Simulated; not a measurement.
# Ce2Cr10, r2SCAN +U: a self-consistent calculation at fixed positions

Program: an electronic-structure code (development build), plane waves with its own PAW datasets. The cell is a known structure type with other elements put in, at an estimated volume. It was generated, and needn't be a real material.

## Input

Lengths are in Å, energies in eV and positions fractional. Keys for the starting density, mixing and convergence are left out.

```yaml
crystal:
  lattice:
    - [2.54594999, 4.40971598, 0.0]
    - [7.63784796, -4.40971598, 0.0]
    - [0.0, 0.0, 4.16828076]
  atoms:
    - { symbol: Ce, position: [0.0, 0.0, 0.0], spin: 1.0 }
    - { symbol: Ce, position: [0.5, 0.5, 0.0], spin: 1.0 }
    - { symbol: Cr, position: [0.0, 0.3333, 0.0], spin: 3.0 }
    - { symbol: Cr, position: [0.5, 0.8333, 0.0], spin: 3.0 }
    - { symbol: Cr, position: [0.49995, 0.16665, 0.0], spin: 3.0 }
    - { symbol: Cr, position: [0.99995, 0.66665, 0.0], spin: 3.0 }
    - { symbol: Cr, position: [0.25, 0.25, 0.5], spin: 3.0 }
    - { symbol: Cr, position: [0.75, 0.75, 0.5], spin: 3.0 }
    - { symbol: Cr, position: [0.0, 0.5, 0.5], spin: 3.0 }
    - { symbol: Cr, position: [0.5, 0.0, 0.5], spin: 3.0 }
    - { symbol: Cr, position: [0.25, 0.75, 0.5], spin: 3.0 }
    - { symbol: Cr, position: [0.75, 0.25, 0.5], spin: 3.0 }
kpoints:
  mp_grid: { grid: [4, 2, 4], shift: [0.5, 0.0, 0.0] }
magnetization:
  spin_polarized: true
scf:
  occupations: { method: gaussian, width: 0.0154 }
hamiltonian:
  pseudopotentials: { kind: paw }
  xc: r2scan
  hubbard:
    projectors: all-electron-ortho-atomic
    sites:
      - { species: Ce, l: f, u_eff: 6.6 }
      - { species: Cr, l: d, u_eff: 1.22 }
basis:
  ecutwfc: 500
```

## Result

- Free energy: -46990.4385 eV per cell, -3915.8699 eV per atom (its zero depends on the PAW datasets)
- Energy extrapolated to zero smearing: -46990.4380 eV per cell
- Valence electrons: 164
- k-points at the start of the run: 16 (the crystal's symmetry wasn't imposed)
- Spin: collinear
- Total spin moment of the cell: about -0.6 μB

Electrons near each atom are the smooth valence density's integral over a sphere (radii in Å: Ce 1.40, Cr 1.40). The spheres may overlap, only waves up to 11 Å⁻¹ are summed, and the values aren't ionic charges. The spin moments are the program's own, from other spheres that don't overlap.

| Atom | Electrons | Spin moment, μB |
|---|---|---|
| Ce 1 | 9.52 | -1.04 |
| Ce 2 | 9.52 | 0.97 |
| Cr 3 | 13.67 | 3.29 |
| Cr 4 | 13.66 | -3.32 |
| Cr 5 | 13.66 | -3.32 |
| Cr 6 | 13.67 | 3.29 |
| Cr 7 | 13.68 | -3.33 |
| Cr 8 | 13.68 | 3.28 |
| Cr 9 | 13.68 | -3.29 |
| Cr 10 | 13.69 | 3.23 |
| Cr 11 | 13.68 | -3.33 |
| Cr 12 | 13.68 | 3.28 |

Long-wave Fourier components of the smooth valence density, as its integral over the cell times exp(-iG·r), in electrons:

| h k l | d, Å | Re | Im |
|---|---|---|---|
| 1 -1 0 | 4.410 | -31.0 | -0.02 |
| 1 1 0 | 4.410 | -31.0 | -0.03 |
| 0 2 0 | 4.410 | -31.0 | -0.01 |
| 0 0 1 | 4.168 | -8.23 | 0.00 |
| 0 1 1 | 3.769 | -0.03 | 0.00 |
| 0 1 -1 | 3.769 | -0.03 | 0.00 |
| 1 -2 0 | 3.333 | 0.03 | 0.02 |
| 1 2 0 | 3.333 | 0.03 | 0.01 |
| 1 -1 1 | 3.029 | 9.37 | 0.19 |
| 1 -1 -1 | 3.029 | 9.37 | 0.19 |
| 1 1 1 | 3.029 | 9.37 | 0.18 |
| 1 1 -1 | 3.029 | 9.37 | 0.18 |
| 0 2 1 | 3.029 | 9.40 | -0.01 |
| 0 2 -1 | 3.029 | 9.40 | -0.01 |

This state isn't known to be the ground state. An open f shell has many self-consistent states, and a run often ends in a higher one.
